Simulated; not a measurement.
# Bi6P4, PBE: a self-consistent calculation at fixed positions

Program: an electronic-structure code (development build), plane waves with its own PAW datasets. The cell is a known structure type with other elements put in, then strained and with its atoms displaced. It was generated, and needn't be a real material.

## Input

Lengths are in Å, energies in eV and positions fractional. Keys for the starting density, mixing and convergence are left out.

```yaml
crystal:
  lattice:
    - [6.442751, 0.024323, 0.017321]
    - [0.024323, 6.600945, -0.0179]
    - [0.017321, -0.0179, 6.633424]
  atoms:
    - { symbol: Bi, position: [0.993938, 0.504154, 0.500693] }
    - { symbol: Bi, position: [0.997454, 0.499587, 0.000405] }
    - { symbol: Bi, position: [0.489564, 0.996476, 0.490643] }
    - { symbol: Bi, position: [0.998497, 0.000388, 0.503696] }
    - { symbol: Bi, position: [0.495595, 0.00096, 0.998322] }
    - { symbol: Bi, position: [0.498489, 0.498124, 0.99733] }
    - { symbol: P, position: [0.261868, 0.247616, 0.255812] }
    - { symbol: P, position: [0.261894, 0.746393, 0.757845] }
    - { symbol: P, position: [0.743056, 0.752086, 0.245274] }
    - { symbol: P, position: [0.746384, 0.254107, 0.759083] }
kpoints:
  mp_grid: { grid: [3, 3, 3], shift: [0.5, 0.0, 0.5] }
magnetization:
  spin_polarized: false
scf:
  occupations: { method: fermi_dirac }
  lower_state_search: "off"
hamiltonian:
  pseudopotentials: { kind: paw }
  xc: pbe
basis:
  ecutwfc: 420
```

## Result

- Free energy: -77396.8895 eV per cell, -7739.6890 eV per atom (its zero depends on the PAW datasets)
- Energy extrapolated to zero smearing: -77396.7936 eV per cell
- Valence electrons: 110
- k-points at the start of the run: 14
- Spin: not polarised

Electrons near each atom are the smooth valence density's integral over a sphere (radii in Å: Bi 1.40, P 1.39). The spheres may overlap, only waves up to 11 Å⁻¹ are summed, and the values aren't ionic charges.

| Atom | Electrons |
|---|---|
| Bi 1 | 12.80 |
| Bi 2 | 12.83 |
| Bi 3 | 12.86 |
| Bi 4 | 12.82 |
| Bi 5 | 12.85 |
| Bi 6 | 12.87 |
| P 7 | 4.41 |
| P 8 | 4.40 |
| P 9 | 4.39 |
| P 10 | 4.39 |

Long-wave Fourier components of the smooth valence density, as its integral over the cell times exp(-iG·r), in electrons:

| h k l | d, Å | Re | Im |
|---|---|---|---|
| 0 0 1 | 6.633 | 0.41 | -0.09 |
| 0 1 0 | 6.601 | -0.08 | 0.33 |
| 1 0 0 | 6.442 | -0.83 | -0.48 |
| 0 1 -1 | 4.692 | -22.2 | 0.20 |
| 0 1 1 | 4.666 | -22.1 | -1.28 |
| 1 0 1 | 4.634 | -22.2 | 0.90 |
| 1 1 0 | 4.628 | -22.0 | -1.32 |
| 1 0 -1 | 4.609 | -22.0 | -0.48 |
| 1 -1 0 | 4.593 | -21.9 | -1.55 |
| 1 1 1 | 3.795 | 0.41 | 12.2 |
| 1 1 -1 | 3.795 | 0.08 | -10.8 |
| 1 -1 1 | 3.790 | -0.56 | -9.32 |
| 1 -1 -1 | 3.763 | -0.10 | 10.2 |
| 0 0 2 | 3.317 | 43.6 | 1.45 |

This state isn't known to be the ground state.
